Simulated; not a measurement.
# Ba2Sb4, a composed functional: a self-consistent calculation at fixed positions

Program: an electronic-structure code (development build), plane waves with its own PAW datasets. The cell is a known structure type with other elements put in, at an estimated volume, with no exact symmetry. It was generated, and needn't be a real material.

## Input

Lengths are in Å, energies in eV and positions fractional. Keys for the starting density, mixing and convergence are left out.

```yaml
crystal:
  lattice:
    - [5.13544572, -0.15307036, 0.00979033]
    - [-0.12882294, 4.38487548, 0.07254818]
    - [-1.85659312, 0.2097243, 9.40936112]
  atoms:
    - { symbol: Ba, position: [0.455751, 0.210931, 0.291193] }
    - { symbol: Ba, position: [0.551579, 0.789792, 0.714499] }
    - { symbol: Sb, position: [0.858021, 0.260625, 0.048646] }
    - { symbol: Sb, position: [0.156666, 0.757256, 0.9864] }
    - { symbol: Sb, position: [0.024894, 0.255427, 0.582997] }
    - { symbol: Sb, position: [0.94518, 0.763121, 0.405088] }
kpoints:
  mp_grid: { grid: [4, 4, 2], shift: [0.0, 0.0, 0.0] }
magnetization:
  spin_polarized: false
scf:
  occupations: { method: fermi_dirac }
  lower_state_search: "off"
hamiltonian:
  pseudopotentials: { kind: paw }
  xc: { exchange: { rpw86: 0.72, b88: 0.28 }, correlation: pbe }
basis:
  ecutwfc: 420
```

## Result

- Free energy: -38102.8914 eV per cell, -6350.4819 eV per atom (its zero depends on the PAW datasets)
- Energy extrapolated to zero smearing: -38102.8692 eV per cell
- Valence electrons: 80
- k-points at the start of the run: 20
- Spin: not polarised

Electrons near each atom are the smooth valence density's integral over a sphere (radii in Å: Ba 1.40, Sb 1.40). The spheres may overlap, only waves up to 11 Å⁻¹ are summed, and the values aren't ionic charges.

| Atom | Electrons |
|---|---|
| Ba 1 | 7.41 |
| Ba 2 | 7.36 |
| Sb 3 | 13.15 |
| Sb 4 | 13.14 |
| Sb 5 | 13.23 |
| Sb 6 | 13.22 |

Long-wave Fourier components of the smooth valence density, as the integral over the cell of the density times exp(-iG·r), in electrons:

| h k l | d, Å | Re | Im |
|---|---|---|---|
| 0 0 1 | 9.409 | -0.54 | -3.87 |
| 1 0 0 | 5.035 | 25.4 | 1.81 |
| 1 0 -1 | 4.839 | -6.19 | -0.73 |
| 0 0 2 | 4.705 | 20.7 | -3.57 |
| 0 1 0 | 4.377 | 3.16 | -0.06 |
| 1 0 1 | 4.125 | 0.30 | -4.46 |
| 0 1 1 | 4.020 | -3.62 | 0.73 |
| 0 1 -1 | 3.920 | 1.03 | 1.52 |
| 1 0 -2 | 3.819 | 25.5 | 1.24 |
| 1 -1 0 | 3.391 | -10.3 | 0.64 |
| 1 -1 -1 | 3.360 | -4.37 | -1.53 |
| 0 1 2 | 3.259 | -22.4 | 1.69 |
| 1 1 0 | 3.222 | 6.88 | -1.60 |
| 0 1 -2 | 3.153 | 18.7 | -1.28 |

This state isn't known to be the ground state.
